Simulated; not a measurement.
# Ag3BO3, BLYP: a self-consistent calculation at fixed positions

Program: an electronic-structure code (development build), plane waves with its own PAW datasets. The cell is strained, with displaced atoms. It was generated, and needn't be a real material.

## Input

Lengths are in Å, energies in eV and positions fractional. Keys for the starting density, mixing and convergence are left out.

```yaml
crystal:
  lattice:
    - [5.054682, 2.980442, 1.239324]
    - [-4.860027, 2.637648, 1.25359]
    - [-0.199541, -5.52719, 1.016578]
  atoms:
    - { symbol: Ag, position: [0.503847, 0.487915, 0.985144] }
    - { symbol: Ag, position: [0.987336, 0.481962, 0.465374] }
    - { symbol: Ag, position: [0.522644, 0.009877, 0.533975] }
    - { symbol: B, position: [0.014138, 0.005906, 0.027594] }
    - { symbol: O, position: [0.841134, 0.134609, 0.011904] }
    - { symbol: O, position: [0.984119, 0.830865, 0.131817] }
    - { symbol: O, position: [0.196183, 0.045073, 0.884757] }
kpoints:
  mp_grid: { grid: [6, 6, 6], shift: [0.5, 0.0, 0.5] }
magnetization:
  spin_polarized: false
scf:
  occupations: { method: cold, width: 0.0156 }
  lower_state_search: "off"
hamiltonian:
  pseudopotentials: { kind: paw }
  xc: blyp
basis:
  ecutwfc: 420
```

## Result

- Free energy: -24678.5866 eV per cell, -3525.5124 eV per atom (its zero depends on the PAW datasets)
- Energy extrapolated to zero smearing: -24678.5866 eV per cell
- Valence electrons: 78
- k-points at the start of the run: 108
- Spin: not polarised

Electrons near each atom are the smooth valence density's integral over a sphere (radii in Å: Ag 1.40, B 1.15, O 0.95). The spheres may overlap, only waves up to 11 Å⁻¹ are summed, and the values aren't ionic charges.

| Atom | Electrons |
|---|---|
| Ag 1 | 18.27 |
| Ag 2 | 18.25 |
| Ag 3 | 18.19 |
| B 4 | 4.35 |
| O 5 | 5.88 |
| O 6 | 5.91 |
| O 7 | 5.69 |

Long-wave Fourier components of the smooth valence density, as its integral over the cell times exp(-iG·r), in electrons:

| h k l | d, Å | Re | Im |
|---|---|---|---|
| 1 0 -1 | 4.987 | -10.1 | 9.48 |
| 1 -1 0 | 4.948 | -9.28 | -3.51 |
| 0 1 -1 | 4.697 | -8.80 | -6.65 |
| 1 0 0 | 3.282 | -3.15 | 3.15 |
| 0 1 0 | 3.264 | -2.02 | -4.09 |
| 0 0 1 | 3.170 | -0.15 | 0.25 |
| 2 -1 -1 | 2.926 | -15.4 | 0.48 |
| 1 1 -2 | 2.771 | -14.6 | 0.71 |
| 1 1 -1 | 2.753 | 36.3 | 0.90 |
| 1 -2 1 | 2.751 | -14.6 | -1.63 |
| 1 -1 -1 | 2.709 | 37.7 | -4.27 |
| 1 -1 1 | 2.631 | 36.7 | -2.44 |
| 2 0 -2 | 2.493 | 26.5 | 5.95 |
| 2 -2 0 | 2.474 | 26.7 | -14.0 |

This state isn't known to be the ground state.
